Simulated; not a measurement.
# N4H8MnCl2, a composed functional +U: a self-consistent calculation at fixed positions

Program: an electronic-structure code (development build), plane waves with its own PAW datasets. The cell is a slab in vacuum. It was generated, and needn't be a real material.

## Input

Lengths are in Å, energies in eV and positions fractional. Keys for the starting density, mixing and convergence are left out.

```yaml
crystal:
  lattice:
    - [4.4573, 0.0, 0.0]
    - [1.346963, 6.101211, 0.0]
    - [0.0, 0.0, 22.57120903]
  atoms:
    - { symbol: "N", position: [0.624948, 0.247892, 0.37658594] }
    - { symbol: "N", position: [0.635904, 0.240385, 0.62341406] }
    - { symbol: "N", position: [0.490356, 0.783041, 0.46020715] }
    - { symbol: "N", position: [0.741255, 0.889269, 0.48669492] }
    - { symbol: H, position: [0.52509, 0.350652, 0.4157573] }
    - { symbol: H, position: [0.72949, 0.091236, 0.60136011] }
    - { symbol: H, position: [0.588587, 0.689042, 0.4221] }
    - { symbol: H, position: [0.611233, 0.0315, 0.50594316] }
    - { symbol: Mn, position: [0.051635, 0.016043, 0.42099679] }
    - { symbol: Cl, position: [0.111822, 0.327063, 0.49664359] }
    - { symbol: Cl, position: [0.239856, 0.806378, 0.61118879] }
    - { symbol: H, position: [0.936125, 0.453282, 0.61441323] }
    - { symbol: H, position: [0.499186, 0.350972, 0.59002389] }
    - { symbol: H, position: [0.432908, 0.674627, 0.49013472] }
    - { symbol: H, position: [0.859728, 0.788899, 0.51916845] }
kpoints:
  mp_grid: { grid: [4, 3, 1], shift: [0.5, 0.5, 0.0] }
magnetization:
  spin_polarized: true
scf:
  occupations: { method: fermi_dirac, width: 0.056 }
hamiltonian:
  pseudopotentials: { kind: paw }
  xc: { exchange: b88, correlation: lyp }
  hubbard:
    projectors: all-electron-ortho-atomic
    sites: [{ species: Mn, l: d, u_eff: 2.0 }]
efield:
  axis: 3
  dipole_correction: true
basis:
  ecutwfc: 420
```

## Result

- Free energy: -7738.7983 eV per cell, -515.9199 eV per atom (its zero depends on the PAW datasets)
- Energy extrapolated to zero smearing: -7738.7761 eV per cell
- Valence electrons: 57
- k-points at the start of the run: 6
- Spin: collinear
- Total spin moment of the cell: about 3.0 μB

Electrons near each atom are the smooth valence density's integral over a sphere (radii in Å: N 1.02, H 0.66, Mn 1.40, Cl 1.28). The spheres may overlap, only waves up to 11 Å⁻¹ are summed, and the values aren't ionic charges. The spin moments are the program's own, from other spheres that don't overlap.

| Atom | Electrons | Spin moment, μB |
|---|---|---|
| N 1 | 4.55 | -0.36 |
| N 2 | 4.79 | -0.20 |
| N 3 | 5.28 | 0.00 |
| N 4 | 5.31 | 0.01 |
| H 5 | 0.80 | 0.01 |
| H 6 | 0.89 | 0.00 |
| H 7 | 0.86 | 0.00 |
| H 8 | 0.90 | 0.00 |
| Mn 9 | 13.69 | 4.20 |
| Cl 10 | 6.15 | 0.01 |
| Cl 11 | 6.01 | -0.27 |
| H 12 | 0.38 | 0.24 |
| H 13 | 0.81 | 0.00 |
| H 14 | 0.93 | 0.00 |
| H 15 | 0.92 | 0.00 |

Eigenvalues of the Hubbard occupation matrices (spin up; spin down):

- Mn 9 3d: 0.96 0.99 0.99 1.00 1.00; 0.01 0.02 0.03 0.08 0.14

Long-wave Fourier components of the smooth valence density, as its integral over the cell times exp(-iG·r), in electrons:

| h k l | d, Å | Re | Im |
|---|---|---|---|
| 0 0 1 | 22.571 | -49.1 | -3.42 |
| 0 0 2 | 11.286 | 29.4 | 7.56 |
| 0 0 3 | 7.524 | -7.41 | -12.1 |
| 0 1 0 | 6.101 | 16.5 | -3.03 |
| 0 1 1 | 5.890 | -16.9 | -3.75 |
| 0 1 -1 | 5.890 | -12.0 | 6.45 |
| 0 0 4 | 5.643 | -7.58 | 15.6 |
| 0 1 2 | 5.367 | 12.1 | 11.7 |
| 0 1 -2 | 5.367 | 5.85 | -6.65 |
| 0 1 3 | 4.739 | -3.39 | -17.3 |
| 0 1 -3 | 4.739 | -0.58 | 5.43 |
| 0 0 5 | 4.514 | 11.6 | -16.2 |
| 1 0 0 | 4.353 | 3.44 | -0.05 |
| 1 0 1 | 4.274 | -2.85 | -2.96 |

This state isn't known to be the ground state.
